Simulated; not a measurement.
# Sm2Cs2Se6Zn2, PBE: a self-consistent calculation at fixed positions

Program: an electronic-structure code (development build), plane waves with its own PAW datasets. The cell is strained, with displaced atoms. It was generated, and needn't be a real material.

## Input

Lengths are in Å, energies in eV and positions fractional. Keys for the starting density, mixing and convergence are left out.

```yaml
crystal:
  lattice:
    - [4.071396, 0.005763, -0.005369]
    - [2.024874, -7.635896, -0.00333]
    - [0.014215, -0.00091, -10.80284]
  atoms:
    - { symbol: Sm, position: [0.003327, 0.996982, 0.006679] }
    - { symbol: Sm, position: [0.997297, 0.006998, 0.495339] }
    - { symbol: Cs, position: [0.734909, 0.526442, 0.748402] }
    - { symbol: Cs, position: [0.260505, 0.485953, 0.246215] }
    - { symbol: Se, position: [0.379529, 0.247389, 0.929473] }
    - { symbol: Se, position: [0.628654, 0.756706, 0.440703] }
    - { symbol: Se, position: [0.607001, 0.750333, 0.053302] }
    - { symbol: Se, position: [0.367674, 0.25713, 0.567015] }
    - { symbol: Se, position: [0.061676, 0.891685, 0.760632] }
    - { symbol: Se, position: [0.921014, 0.115088, 0.256661] }
    - { symbol: Zn, position: [0.478805, 0.085771, 0.752811] }
    - { symbol: Zn, position: [0.530136, 0.924031, 0.244476] }
kpoints:
  mp_grid: { grid: [5, 3, 2], shift: [0.0, 0.0, 0.0] }
magnetization:
  spin_polarized: false
scf:
  occupations: { method: fermi_dirac }
  lower_state_search: "off"
hamiltonian:
  pseudopotentials: { kind: paw }
  xc: pbe
basis:
  ecutwfc: 420
```

## Result

- Free energy: -67289.9369 eV per cell, -5607.4947 eV per atom (its zero depends on the PAW datasets)
- Energy extrapolated to zero smearing: -67289.1348 eV per cell
- Valence electrons: 170
- k-points at the start of the run: 16
- Spin: not polarised

Electrons near each atom are the smooth valence density's integral over a sphere (radii in Å: Sm 1.40, Cs 1.40, Se 1.40, Zn 1.40). The spheres may overlap, only waves up to 11 Å⁻¹ are summed, and the values aren't ionic charges.

| Atom | Electrons |
|---|---|
| Sm 1 | 13.74 |
| Sm 2 | 13.72 |
| Cs 3 | 6.72 |
| Cs 4 | 6.71 |
| Se 5 | 15.16 |
| Se 6 | 15.10 |
| Se 7 | 15.11 |
| Se 8 | 15.10 |
| Se 9 | 15.16 |
| Se 10 | 15.21 |
| Zn 11 | 11.52 |
| Zn 12 | 11.39 |

Long-wave Fourier components of the smooth valence density, as the integral over the cell of the density times exp(-iG·r), in electrons:

| h k l | d, Å | Re | Im |
|---|---|---|---|
| 0 0 1 | 10.803 | 1.15 | 1.21 |
| 0 1 0 | 7.639 | 56.4 | -0.87 |
| 0 1 1 | 6.237 | 13.4 | 1.00 |
| 0 1 -1 | 6.237 | -11.4 | 3.43 |
| 0 0 2 | 5.401 | 4.02 | 3.19 |
| 0 1 2 | 4.411 | -4.05 | 6.16 |
| 0 1 -2 | 4.410 | -3.64 | 0.27 |
| 1 0 0 | 3.937 | -11.6 | 0.69 |
| 1 1 0 | 3.931 | -7.58 | 1.35 |
| 0 2 0 | 3.819 | -6.35 | -0.14 |
| 1 0 1 | 3.702 | 16.3 | -2.80 |
| 1 1 1 | 3.697 | -16.2 | -2.92 |
| 1 0 -1 | 3.696 | -20.0 | -0.11 |
| 1 1 -1 | 3.691 | 19.0 | 1.40 |

This state isn't known to be the ground state. Spin polarisation was switched off, and a magnetic state may lie much lower.
